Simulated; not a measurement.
# Ba2P4Zn4, a composed functional: a self-consistent calculation at fixed positions

Program: an electronic-structure code (development build), plane waves with its own PAW datasets. The cell is strained, with displaced atoms. It was generated, and needn't be a real material.

## Input

Lengths are in Å, energies in eV and positions fractional. Keys for the starting density, mixing and convergence are left out.

```yaml
crystal:
  lattice:
    - [-2.057789, 2.051114, 6.775203]
    - [4.12709, 0.021894, -0.003154]
    - [0.043788, 8.257722, -0.002879]
  atoms:
    - { symbol: Ba, position: [0.995173, 0.001765, 0.004955] }
    - { symbol: Ba, position: [0.992587, 0.975199, 0.49972] }
    - { symbol: P, position: [0.71006, 0.345637, 0.309808] }
    - { symbol: P, position: [0.707628, 0.379294, 0.816586] }
    - { symbol: P, position: [0.276947, 0.637309, 0.178778] }
    - { symbol: P, position: [0.285107, 0.633794, 0.681835] }
    - { symbol: Zn, position: [0.523775, 0.255577, 0.620183] }
    - { symbol: Zn, position: [0.512179, 0.277758, 0.135224] }
    - { symbol: Zn, position: [0.492938, 0.74702, 0.875943] }
    - { symbol: Zn, position: [0.50811, 0.771082, 0.375668] }
kpoints:
  mp_grid: { grid: [3, 5, 3], shift: [0.5, 0.5, 0.5] }
magnetization:
  spin_polarized: false
scf:
  occupations: { method: fermi_dirac, width: 0.017 }
  lower_state_search: "off"
hamiltonian:
  pseudopotentials: { kind: paw }
  xc: { exchange: { pbe: 0.79, b88: 0.21 }, correlation: pbesol }
basis:
  ecutwfc: 420
```

## Result

- Free energy: -28278.1371 eV per cell, -2827.8137 eV per atom (its zero depends on the PAW datasets)
- Energy extrapolated to zero smearing: -28278.1371 eV per cell
- Valence electrons: 88
- k-points at the start of the run: 23
- Spin: not polarised

Electrons near each atom are the smooth valence density's integral over a sphere (radii in Å: Ba 1.40, P 1.39, Zn 1.40). The spheres may overlap, only waves up to 11 Å⁻¹ are summed, and the values aren't ionic charges.

| Atom | Electrons |
|---|---|
| Ba 1 | 7.30 |
| Ba 2 | 7.31 |
| P 3 | 4.63 |
| P 4 | 4.56 |
| P 5 | 4.49 |
| P 6 | 4.48 |
| Zn 7 | 11.30 |
| Zn 8 | 11.32 |
| Zn 9 | 11.30 |
| Zn 10 | 11.27 |

Long-wave Fourier components of the smooth valence density, as its integral over the cell times exp(-iG·r), in electrons:

| h k l | d, Å | Re | Im |
|---|---|---|---|
| 0 0 1 | 7.900 | -0.49 | -1.03 |
| 1 0 0 | 6.774 | -32.2 | 2.96 |
| 1 0 1 | 6.092 | 0.96 | -1.10 |
| 1 0 -1 | 4.532 | 0.35 | -1.62 |
| 0 0 2 | 3.950 | 1.79 | -0.55 |
| 1 -1 0 | 3.950 | 2.05 | -0.42 |
| 1 0 2 | 3.949 | 5.97 | -0.63 |
| 0 1 0 | 3.946 | 1.54 | 0.79 |
| 0 1 1 | 3.672 | -2.93 | -0.46 |
| 1 -1 1 | 3.643 | 1.34 | 0.55 |
| 2 0 1 | 3.504 | -1.12 | 1.17 |
| 1 -1 -1 | 3.432 | 2.19 | 1.67 |
| 0 1 -1 | 3.404 | -1.05 | 0.68 |
| 2 0 0 | 3.387 | 35.1 | -3.99 |

This state isn't known to be the ground state.
